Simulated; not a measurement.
# Se4Th2, a composed functional: a self-consistent calculation at fixed positions

Program: an electronic-structure code (development build), plane waves with its own PAW datasets. The cell is a known structure type with other elements put in, at an estimated volume. It was generated, and needn't be a real material.

## Input

Lengths are in Å, energies in eV and positions fractional. Keys for the starting density, mixing and convergence are left out.

```yaml
crystal:
  lattice:
    - [4.136743, 0.0, 0.0]
    - [0.0, 4.136743, 0.0]
    - [0.0, 0.0, 8.439967]
  atoms:
    - { symbol: Se, position: [0.0, 0.0, 0.0] }
    - { symbol: Se, position: [0.5, 0.5, 0.0] }
    - { symbol: Se, position: [0.5, 0.0, 0.63] }
    - { symbol: Se, position: [0.0, 0.5, 0.37] }
    - { symbol: Th, position: [0.5, 0.0, 0.27] }
    - { symbol: Th, position: [0.0, 0.5, 0.73] }
kpoints:
  mp_grid: { grid: [4, 4, 2], shift: [0.5, 0.5, 0.0] }
magnetization:
  spin_polarized: false
scf:
  occupations: { method: fermi_dirac, width: 0.0109 }
  lower_state_search: "off"
hamiltonian:
  pseudopotentials: { kind: paw }
  xc: { exchange: rpbe, correlation: pbe }
basis:
  ecutwfc: 420
```

## Result

- Free energy: -48412.7210 eV per cell, -8068.7868 eV per atom (its zero depends on the PAW datasets)
- Energy extrapolated to zero smearing: -48412.7204 eV per cell
- Valence electrons: 88
- k-points at the start of the run: 6
- Spin: not polarised

Electrons near each atom are the smooth valence density's integral over a sphere (radii in Å: Se 1.40, Th 1.40). The spheres may overlap, only waves up to 11 Å⁻¹ are summed, and the values aren't ionic charges.

| Atom | Electrons |
|---|---|
| Se 1 | 15.10 |
| Se 2 | 15.10 |
| Se 3 | 15.18 |
| Se 4 | 15.18 |
| Th 5 | 8.58 |
| Th 6 | 8.58 |

Long-wave Fourier components of the smooth valence density, as the integral over the cell of the density times exp(-iG·r), in electrons:

| h k l | d, Å | Re | Im |
|---|---|---|---|
| 0 0 1 | 8.440 | 7.04 | 0.00 |
| 0 0 2 | 4.220 | 11.8 | 0.00 |
| 0 1 1 | 3.715 | 0.00 | 7.07 |
| 0 1 -1 | 3.715 | 0.00 | -7.07 |
| 1 0 1 | 3.715 | 0.00 | -7.07 |
| 1 0 -1 | 3.715 | 0.00 | 7.07 |
| 0 1 2 | 2.954 | 0.00 | -19.8 |
| 0 1 -2 | 2.954 | 0.00 | 19.8 |
| 1 0 2 | 2.954 | 0.00 | 19.8 |
| 1 0 -2 | 2.954 | 0.00 | -19.8 |
| 1 1 0 | 2.925 | -7.21 | 0.00 |
| 1 -1 0 | 2.925 | -7.21 | 0.00 |
| 0 0 3 | 2.813 | 39.4 | 0.00 |
| 1 1 1 | 2.764 | 35.5 | 0.00 |

This state isn't known to be the ground state.
